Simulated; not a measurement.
# Pb4S4, a composed functional: a self-consistent calculation at fixed positions

Program: an electronic-structure code (development build), plane waves with its own PAW datasets. The cell is strained, with displaced atoms. It was generated, and needn't be a real material.

## Input

Lengths are in Å, energies in eV and positions fractional. Keys for the starting density, mixing and convergence are left out.

```yaml
crystal:
  lattice:
    - [-2.98831, 3.021732, 5.898396]
    - [2.897202, -2.759743, 5.721847]
    - [2.875396, 2.823377, 0.04272]
  atoms:
    - { symbol: Pb, position: [0.001636, 0.00374, 0.999297] }
    - { symbol: Pb, position: [0.007416, 0.502363, 0.495478] }
    - { symbol: Pb, position: [0.487584, 0.007379, 0.519617] }
    - { symbol: Pb, position: [0.495497, 0.510397, 0.020641] }
    - { symbol: S, position: [0.254283, 0.247928, 0.007422] }
    - { symbol: S, position: [0.255722, 0.732153, 0.480914] }
    - { symbol: S, position: [0.746752, 0.25394, 0.528873] }
    - { symbol: S, position: [0.737152, 0.764647, 0.983654] }
kpoints:
  mp_grid: { grid: [3, 3, 5], shift: [0.0, 0.5, 0.5] }
magnetization:
  spin_polarized: false
scf:
  occupations: { method: gaussian, width: 0.1796 }
  lower_state_search: "off"
hamiltonian:
  pseudopotentials: { kind: paw }
  xc: { exchange: rpw86, correlation: pbe }
basis:
  ecutwfc: 420
```

## Result

- Free energy: -51630.6633 eV per cell, -6453.8329 eV per atom (its zero depends on the PAW datasets)
- Energy extrapolated to zero smearing: -51630.6633 eV per cell
- Valence electrons: 80
- k-points at the start of the run: 23
- Spin: not polarised

Electrons near each atom are the smooth valence density's integral over a sphere (radii in Å: Pb 1.40, S 1.32). The spheres may overlap, only waves up to 11 Å⁻¹ are summed, and the values aren't ionic charges.

| Atom | Electrons |
|---|---|
| Pb 1 | 11.91 |
| Pb 2 | 11.92 |
| Pb 3 | 11.95 |
| Pb 4 | 11.95 |
| S 5 | 5.36 |
| S 6 | 5.38 |
| S 7 | 5.32 |
| S 8 | 5.33 |

Long-wave Fourier components of the smooth valence density, as its integral over the cell times exp(-iG·r), in electrons:

| h k l | d, Å | Re | Im |
|---|---|---|---|
| 1 0 0 | 6.862 | -0.84 | -1.93 |
| 0 1 0 | 6.588 | -0.16 | 0.07 |
| 1 -1 0 | 4.122 | 0.02 | 1.06 |
| 0 0 1 | 4.029 | 0.06 | 0.16 |
| 2 1 0 | 3.563 | 0.45 | 1.57 |
| 0 1 1 | 3.479 | 1.58 | 3.02 |
| 1 0 -1 | 3.478 | 1.29 | 0.90 |
| 1 0 1 | 3.470 | -1.64 | 0.56 |
| 1 2 0 | 3.446 | -1.06 | -0.17 |
| 2 0 0 | 3.431 | 20.5 | 0.58 |
| 0 1 -1 | 3.396 | 0.31 | -1.85 |
| 1 1 1 | 3.344 | 20.3 | -2.75 |
| 0 2 0 | 3.294 | 20.2 | -2.48 |
| 1 1 -1 | 3.277 | 20.1 | 0.80 |

This state isn't known to be the ground state.
